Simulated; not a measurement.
# Br8Th2, PBE: a self-consistent calculation at fixed positions

Program: an electronic-structure code (development build), plane waves with its own PAW datasets. The cell is a known structure type with other elements put in, at an estimated volume. It was generated, and needn't be a real material.

## Input

Lengths are in Å, energies in eV and positions fractional. Keys for the starting density, mixing and convergence are left out.

```yaml
crystal:
  lattice:
    - [-4.426052, 4.426052, 3.901068]
    - [4.426052, -4.426052, 3.901068]
    - [4.426052, 4.426052, -3.901068]
  atoms:
    - { symbol: Br, position: [0.196, 0.916, 0.28] }
    - { symbol: Br, position: [0.666, 0.886, 0.22] }
    - { symbol: Br, position: [0.636, 0.916, 0.72] }
    - { symbol: Br, position: [0.666, 0.446, 0.78] }
    - { symbol: Br, position: [0.554, 0.334, 0.22] }
    - { symbol: Br, position: [0.084, 0.804, 0.72] }
    - { symbol: Br, position: [0.114, 0.334, 0.78] }
    - { symbol: Br, position: [0.084, 0.364, 0.28] }
    - { symbol: Th, position: [0.0, 0.0, 0.0] }
    - { symbol: Th, position: [0.75, 0.25, 0.5] }
kpoints:
  mp_grid: { grid: [3, 3, 3], shift: [0.5, 0.5, 0.5] }
magnetization:
  spin_polarized: false
scf:
  occupations: { method: gaussian, width: 0.0167 }
  lower_state_search: "off"
hamiltonian:
  pseudopotentials: { kind: paw }
  xc: pbe
basis:
  ecutwfc: 420
```

## Result

- Free energy: -48746.4474 eV per cell, -4874.6447 eV per atom (its zero depends on the PAW datasets)
- Energy extrapolated to zero smearing: -48746.4474 eV per cell
- Valence electrons: 80
- k-points at the start of the run: 6
- Spin: not polarised

Electrons near each atom are the smooth valence density's integral over a sphere (radii in Å: Br 1.40, Th 1.40). The spheres may overlap, only waves up to 11 Å⁻¹ are summed, and the values aren't ionic charges.

| Atom | Electrons |
|---|---|
| Br 1 | 6.24 |
| Br 2 | 6.24 |
| Br 3 | 6.24 |
| Br 4 | 6.24 |
| Br 5 | 6.24 |
| Br 6 | 6.24 |
| Br 7 | 6.24 |
| Br 8 | 6.24 |
| Th 9 | 8.83 |
| Th 10 | 8.83 |

Long-wave Fourier components of the smooth valence density, as its integral over the cell times exp(-iG·r), in electrons:

| h k l | d, Å | Re | Im |
|---|---|---|---|
| 1 0 -1 | 5.853 | 9.67 | -9.67 |
| 0 1 0 | 5.853 | 9.67 | -9.67 |
| 0 1 -1 | 5.853 | 9.67 | 9.67 |
| 1 0 0 | 5.853 | 9.67 | 9.67 |
| 1 -1 -1 | 4.426 | 14.6 | 0.00 |
| 1 -1 1 | 4.426 | 14.6 | 0.00 |
| 0 1 1 | 3.530 | 0.73 | 0.73 |
| 0 1 -2 | 3.530 | 0.73 | -0.73 |
| 1 0 -2 | 3.530 | 0.73 | 0.73 |
| 1 -2 0 | 3.530 | 0.73 | -0.73 |
| 1 -2 1 | 3.530 | 0.73 | 0.73 |
| 2 -1 0 | 3.530 | 0.73 | -0.73 |
| 2 -1 -1 | 3.530 | 0.73 | 0.73 |
| 1 0 1 | 3.530 | 0.73 | -0.73 |

This state isn't known to be the ground state.
